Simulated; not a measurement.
# Th2S2, a composed functional: a self-consistent calculation at fixed positions

Program: an electronic-structure code (development build), plane waves with its own PAW datasets. The cell is strained, with displaced atoms. It was generated, and needn't be a real material.

## Input

Lengths are in Å, energies in eV and positions fractional. Keys for the starting density, mixing and convergence are left out.

```yaml
crystal:
  lattice:
    - [-2.815041, -0.000279, 2.812032]
    - [2.80995, -0.037626, 2.806941]
    - [-0.037347, 5.589908, -0.037906]
  atoms:
    - { symbol: Th, position: [0.028184, 0.019831, 0.062857] }
    - { symbol: Th, position: [0.522581, 0.555494, 0.475705] }
    - { symbol: S, position: [0.937682, 0.018756, 0.522072] }
    - { symbol: S, position: [0.562497, 0.510145, 0.947887] }
kpoints:
  mp_grid: { grid: [5, 5, 3], shift: [0.0, 0.0, 0.5] }
magnetization:
  spin_polarized: false
scf:
  occupations: { method: fermi_dirac }
  lower_state_search: "off"
hamiltonian:
  pseudopotentials: { kind: paw }
  xc:
    exchange: { pbe: { weight: 1.0, kappa: 0.597, mu: 0.2793 } }
    correlation: pbe
basis:
  ecutwfc: 420
```

## Result

- Free energy: -28488.3347 eV per cell, -7122.0837 eV per atom (its zero depends on the PAW datasets)
- Energy extrapolated to zero smearing: -28488.2862 eV per cell
- Valence electrons: 36
- k-points at the start of the run: 38
- Spin: not polarised

Electrons near each atom are the smooth valence density's integral over a sphere (radii in Å: Th 1.40, S 1.32). The spheres may overlap, only waves up to 11 Å⁻¹ are summed, and the values aren't ionic charges.

| Atom | Electrons |
|---|---|
| Th 1 | 8.71 |
| Th 2 | 8.81 |
| S 3 | 5.79 |
| S 4 | 5.63 |

Long-wave Fourier components of the smooth valence density, as its integral over the cell times exp(-iG·r), in electrons:

| h k l | d, Å | Re | Im |
|---|---|---|---|
| 0 0 1 | 5.589 | -0.79 | -2.42 |
| 1 0 0 | 3.979 | -0.05 | 2.78 |
| 0 1 0 | 3.971 | 0.28 | 1.15 |
| 0 1 -1 | 3.267 | 2.45 | 0.14 |
| 1 0 -1 | 3.242 | 3.80 | 0.13 |
| 1 0 1 | 3.241 | 2.29 | -2.99 |
| 0 1 1 | 3.209 | 2.36 | -3.12 |
| 1 -1 0 | 2.812 | 10.9 | 0.91 |
| 1 1 0 | 2.809 | 10.4 | -2.93 |
| 0 0 2 | 2.795 | 9.43 | -0.53 |
| 1 -1 1 | 2.526 | 0.01 | -2.61 |
| 1 1 -1 | 2.524 | 0.08 | -0.36 |
| 1 -1 -1 | 2.499 | -0.19 | -1.57 |
| 1 1 1 | 2.497 | -0.41 | -1.20 |

This state isn't known to be the ground state.
